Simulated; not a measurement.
# O10La3Re2, PBE: a self-consistent calculation at fixed positions

Program: an electronic-structure code (development build), plane waves with its own PAW datasets. The cell is strained, with displaced atoms. It was generated, and needn't be a real material.

## Input

Lengths are in Å, energies in eV and positions fractional. Keys for the starting density, mixing and convergence are left out.

```yaml
crystal:
  lattice:
    - [4.054995, 4.029454, 0.014495]
    - [3.911827, -3.885649, -0.229616]
    - [3.256759, -0.143767, -6.659919]
  atoms:
    - { symbol: O, position: [0.646532, 0.718404, 0.544237] }
    - { symbol: O, position: [0.344184, 0.344835, 0.490643] }
    - { symbol: O, position: [0.920732, 0.954948, 0.711476] }
    - { symbol: O, position: [0.107948, 0.108886, 0.296543] }
    - { symbol: La, position: [0.217542, 0.739109, 0.536188] }
    - { symbol: La, position: [0.766348, 0.23786, 0.483384] }
    - { symbol: O, position: [0.397063, 0.878867, 0.776874] }
    - { symbol: O, position: [0.12773, 0.607103, 0.184494] }
    - { symbol: O, position: [0.618643, 0.115491, 0.218888] }
    - { symbol: O, position: [0.840605, 0.429079, 0.758495] }
    - { symbol: La, position: [0.012398, 0.050323, 0.977464] }
    - { symbol: Re, position: [0.615024, 0.68932, 0.808132] }
    - { symbol: Re, position: [0.337789, 0.371358, 0.200318] }
    - { symbol: O, position: [0.65297, 0.617426, 0.108687] }
    - { symbol: O, position: [0.357495, 0.407472, 0.863998] }
kpoints:
  mp_grid: { grid: [4, 4, 3], shift: [0.5, 0.0, 0.5] }
magnetization:
  spin_polarized: false
scf:
  occupations: { method: fermi_dirac }
  lower_state_search: "off"
hamiltonian:
  pseudopotentials: { kind: paw }
  xc: pbe
basis:
  ecutwfc: 420
```

## Result

- Free energy: -46170.2570 eV per cell, -3078.0171 eV per atom (its zero depends on the PAW datasets)
- Energy extrapolated to zero smearing: -46170.1915 eV per cell
- Valence electrons: 123
- k-points at the start of the run: 24
- Spin: not polarised

Electrons near each atom are the smooth valence density's integral over a sphere (radii in Å: O 0.95, La 1.40, Re 1.40). The spheres may overlap, only waves up to 11 Å⁻¹ are summed, and the values aren't ionic charges.

| Atom | Electrons |
|---|---|
| O 1 | 5.75 |
| O 2 | 5.63 |
| O 3 | 5.77 |
| O 4 | 5.93 |
| La 5 | 8.25 |
| La 6 | 8.29 |
| O 7 | 5.97 |
| O 8 | 5.79 |
| O 9 | 5.59 |
| O 10 | 5.70 |
| La 11 | 8.10 |
| Re 12 | 15.14 |
| Re 13 | 14.68 |
| O 14 | 5.62 |
| O 15 | 5.66 |

Long-wave Fourier components of the smooth valence density, as the integral over the cell of the density times exp(-iG·r), in electrons:

| h k l | d, Å | Re | Im |
|---|---|---|---|
| 0 0 1 | 6.560 | -1.27 | 4.49 |
| 1 0 0 | 5.426 | -11.0 | -2.25 |
| 0 1 0 | 5.110 | -9.93 | 0.76 |
| 0 1 1 | 5.063 | -26.2 | 4.36 |
| 1 0 1 | 5.030 | -17.3 | -3.35 |
| 1 1 1 | 3.970 | 19.3 | -0.39 |
| 1 -1 0 | 3.950 | 23.2 | 10.9 |
| 1 0 -1 | 3.654 | 13.0 | 1.61 |
| 1 1 0 | 3.526 | 6.22 | -0.74 |
| 1 -1 -1 | 3.482 | 14.0 | 0.09 |
| 0 1 -1 | 3.450 | 15.7 | -0.96 |
| 0 1 2 | 3.406 | 6.79 | 4.12 |
| 1 0 2 | 3.305 | 5.13 | -0.93 |
| 1 -1 1 | 3.294 | 7.80 | 1.83 |

This state isn't known to be the ground state.
